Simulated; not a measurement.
# Se2CeRb, a composed functional: a self-consistent calculation at fixed positions

Program: an electronic-structure code (development build), plane waves with its own PAW datasets. The cell is strained, with displaced atoms. It was generated, and needn't be a real material.

## Input

Lengths are in Å, energies in eV and positions fractional. Keys for the starting density, mixing and convergence are left out.

```yaml
crystal:
  lattice:
    - [2.23342, 3.828137, -0.038725]
    - [-2.117149, 3.761008, -0.074248]
    - [-2.092062, 1.11406, 7.595274]
  atoms:
    - { symbol: Se, position: [0.207689, 0.567927, 0.721485] }
    - { symbol: Se, position: [0.724569, 0.51432, 0.264706] }
    - { symbol: Ce, position: [0.460799, 0.030301, 0.50911] }
    - { symbol: Rb, position: [0.001632, 0.995403, 0.986244] }
kpoints:
  mp_grid: { grid: [5, 5, 3], shift: [0.0, 0.5, 0.0] }
magnetization:
  spin_polarized: false
scf:
  occupations: { method: fermi_dirac }
  lower_state_search: standard
hamiltonian:
  pseudopotentials: { kind: paw }
  xc: { exchange: r2scan, correlation: pbe }
basis:
  ecutwfc: 500
```

## Result

- Free energy: -20829.2773 eV per cell, -5207.3193 eV per atom (its zero depends on the PAW datasets)
- Energy extrapolated to zero smearing: -20829.1633 eV per cell
- Valence electrons: 53
- k-points at the start of the run: 38
- Spin: not polarised

Electrons near each atom are the smooth valence density's integral over a sphere (radii in Å: Se 1.40, Ce 1.40, Rb 1.40). The spheres may overlap, only waves up to 11 Å⁻¹ are summed, and the values aren't ionic charges.

| Atom | Electrons |
|---|---|
| Se 1 | 15.19 |
| Se 2 | 15.09 |
| Ce 3 | 9.18 |
| Rb 4 | 7.54 |

Long-wave Fourier components of the smooth valence density, as its integral over the cell times exp(-iG·r), in electrons:

| h k l | d, Å | Re | Im |
|---|---|---|---|
| 0 0 1 | 7.628 | -6.34 | 1.01 |
| 0 0 2 | 3.814 | -12.6 | -1.90 |
| 1 0 0 | 3.772 | 0.66 | -1.29 |
| 1 1 0 | 3.760 | 2.07 | -0.37 |
| 0 1 1 | 3.657 | -1.38 | 2.21 |
| 1 0 -1 | 3.627 | -13.3 | -2.84 |
| 0 1 0 | 3.571 | -12.4 | 5.16 |
| 1 1 1 | 3.567 | -13.4 | 0.59 |
| 1 1 -1 | 3.206 | 31.7 | -1.71 |
| 1 0 1 | 3.179 | 31.0 | 6.95 |
| 0 1 2 | 3.079 | 30.6 | -4.37 |
| 1 0 -2 | 2.935 | 4.57 | -1.70 |
| 0 1 -1 | 2.931 | 5.89 | -1.58 |
| 1 1 2 | 2.877 | 2.99 | 1.12 |

This state isn't known to be the ground state.
